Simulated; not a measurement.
# Mo2ErCo2, r2SCAN +U: a self-consistent calculation at fixed positions

Program: an electronic-structure code (development build), plane waves with its own PAW datasets. The cell is a known structure type with other elements put in, at an estimated volume. It was generated, and needn't be a real material.

## Input

Lengths are in Å, energies in eV and positions fractional. Keys for the starting density, mixing and convergence are left out.

```yaml
crystal:
  lattice:
    - [0.0, 3.84224, 0.0]
    - [3.84224, 0.0, 0.0]
    - [1.92112, 1.92112, -4.964565]
  atoms:
    - { symbol: Mo, position: [0.375, 0.375, 0.25] }
    - { symbol: Mo, position: [0.625, 0.625, 0.75] }
    - { symbol: Er, position: [0.0, 0.0, 0.0] }
    - { symbol: Co, position: [0.75, 0.25, 0.5] }
    - { symbol: Co, position: [0.25, 0.75, 0.5] }
kpoints:
  mp_grid: { grid: [5, 5, 4], shift: [0.0, 0.0, 0.0] }
magnetization:
  spin_polarized: false
scf:
  occupations: { method: fermi_dirac }
hamiltonian:
  pseudopotentials: { kind: paw }
  xc: r2scan
  hubbard:
    projectors: all-electron-ortho-atomic
    sites:
      - { species: Co, l: d, u_eff: 2.94 }
      - { species: Er, l: f, u_eff: 3.58 }
      - { species: Mo, l: d, u_eff: 2.26 }
basis:
  ecutwfc: 500
```

## Result

- Free energy: -32280.2822 eV per cell, -6456.0564 eV per atom (its zero depends on the PAW datasets)
- Energy extrapolated to zero smearing: -32280.1905 eV per cell
- Valence electrons: 84
- k-points at the start of the run: 51 (the crystal's symmetry wasn't imposed)
- Spin: not polarised

Electrons near each atom are the smooth valence density's integral over a sphere (radii in Å: Mo 1.40, Er 1.40, Co 1.39). The spheres may overlap, only waves up to 11 Å⁻¹ are summed, and the values aren't ionic charges.

| Atom | Electrons |
|---|---|
| Mo 1 | 13.21 |
| Mo 2 | 13.21 |
| Er 3 | 20.29 |
| Co 4 | 17.61 |
| Co 5 | 17.61 |

Eigenvalues of the Hubbard occupation matrices (for one spin):

- Mo 1 4d: 0.43 0.55 0.55 0.57 0.61
- Mo 2 4d: 0.43 0.55 0.55 0.57 0.61
- Er 3 4f: 0.01 0.92 0.92 0.98 0.99 0.99 0.99
- Co 4 3d: 0.68 0.79 0.82 0.82 0.87
- Co 5 3d: 0.68 0.79 0.82 0.82 0.87

Long-wave Fourier components of the smooth valence density, as its integral over the cell times exp(-iG·r), in electrons:

| h k l | d, Å | Re | Im |
|---|---|---|---|
| 0 0 1 | 4.965 | -11.7 | 0.00 |
| 0 1 0 | 3.583 | 3.26 | 0.00 |
| 0 1 1 | 3.583 | 3.26 | 0.00 |
| 1 0 0 | 3.583 | 3.26 | 0.00 |
| 1 0 1 | 3.583 | 3.26 | 0.00 |
| 1 1 1 | 2.717 | 3.43 | 0.00 |
| 1 -1 0 | 2.717 | 3.43 | 0.00 |
| 0 1 2 | 2.508 | 21.5 | 0.00 |
| 0 1 -1 | 2.508 | 21.5 | 0.00 |
| 1 0 2 | 2.508 | 21.5 | 0.00 |
| 1 0 -1 | 2.508 | 21.5 | 0.00 |
| 0 0 2 | 2.482 | 23.2 | 0.00 |
| 1 1 0 | 2.383 | 34.3 | 0.00 |
| 1 1 2 | 2.383 | 34.3 | 0.00 |

This state isn't known to be the ground state.
